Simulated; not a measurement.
# Fe2C2O6, a composed functional +U: a self-consistent calculation at fixed positions

Program: an electronic-structure code (development build), plane waves with its own PAW datasets. The cell matches entry 9016640 of the Crystallography Open Database, at 0.986 times its volume per atom.

## Input

Lengths are in Å, energies in eV and positions fractional. Keys for the starting density, mixing and convergence are left out.

```yaml
crystal:
  lattice:
    - [2.32731322, 1.34367001, 5.08000316]
    - [-2.32731322, 1.34367001, 5.08000316]
    - [0.0, -2.68734997, 5.08000316]
  atoms:
    - { symbol: Fe, position: [0.0, 0.0, 0.0] }
    - { symbol: Fe, position: [0.5, 0.5, 0.5] }
    - { symbol: C, position: [0.25, 0.25, 0.25] }
    - { symbol: C, position: [0.75, 0.75, 0.75] }
    - { symbol: O, position: [0.5241, 0.9759, 0.25] }
    - { symbol: O, position: [0.25, 0.5241, 0.9759] }
    - { symbol: O, position: [0.9759, 0.25, 0.5241] }
    - { symbol: O, position: [0.4759, 0.0241, 0.75] }
    - { symbol: O, position: [0.75, 0.4759, 0.0241] }
    - { symbol: O, position: [0.0241, 0.75, 0.4759] }
kpoints:
  mp_grid: { grid: [5, 5, 5], shift: [0.0, 0.0, 0.0] }
magnetization:
  spin_polarized: true
scf:
  occupations: { method: fermi_dirac }
hamiltonian:
  pseudopotentials: { kind: paw }
  xc: { exchange: { pbe: 0.7, rpbe: 0.3 }, correlation: lda }
  hubbard:
    projectors: all-electron-ortho-atomic
    sites: [{ species: Fe, l: d, u_eff: 4.13 }]
basis:
  ecutwfc: 420
```

## Result

- Free energy: -12982.9080 eV per cell, -1298.2908 eV per atom (its zero depends on the PAW datasets)
- Energy extrapolated to zero smearing: -12982.9080 eV per cell
- Valence electrons: 76
- k-points at the start of the run: 63 (the crystal's symmetry wasn't imposed)
- Spin: collinear
- Total spin moment of the cell: about 0.0 μB

Electrons near each atom are the smooth valence density's integral over a sphere (radii in Å: Fe 1.40, C 1.06, O 0.95). The spheres may overlap, only waves up to 11 Å⁻¹ are summed, and the values aren't ionic charges. The spin moments are the program's own, from other spheres that don't overlap.

| Atom | Electrons | Spin moment, μB |
|---|---|---|
| Fe 1 | 15.31 | 3.47 |
| Fe 2 | 15.31 | -3.47 |
| C 3 | 6.09 | 0.00 |
| C 4 | 6.09 | 0.00 |
| O 5 | 6.05 | 0.00 |
| O 6 | 6.05 | 0.00 |
| O 7 | 6.05 | 0.00 |
| O 8 | 6.05 | 0.00 |
| O 9 | 6.05 | 0.00 |
| O 10 | 6.05 | 0.00 |

Long-wave Fourier components of the smooth valence density, as its integral over the cell times exp(-iG·r), in electrons:

| h k l | d, Å | Re | Im |
|---|---|---|---|
| 0 1 0 | 3.897 | 0.03 | 0.00 |
| 0 0 1 | 3.897 | -0.03 | 0.00 |
| 0 1 1 | 3.563 | 12.9 | 0.00 |
| 1 0 1 | 3.563 | 13.0 | 0.00 |
| 1 1 0 | 3.563 | 13.0 | 0.00 |
| 1 1 2 | 2.769 | 31.2 | 0.00 |
| 1 2 1 | 2.769 | 31.2 | 0.00 |
| 2 1 1 | 2.769 | 31.2 | 0.00 |
| 2 2 2 | 2.540 | -6.68 | 0.00 |
| 2 1 2 | 2.431 | -0.17 | 0.00 |
| 2 2 1 | 2.431 | 0.17 | 0.00 |
| 1 -1 0 | 2.327 | 12.8 | 0.00 |
| 0 1 -1 | 2.327 | 12.8 | 0.00 |
| 1 0 -1 | 2.327 | 12.8 | 0.00 |

This state isn't known to be the ground state.
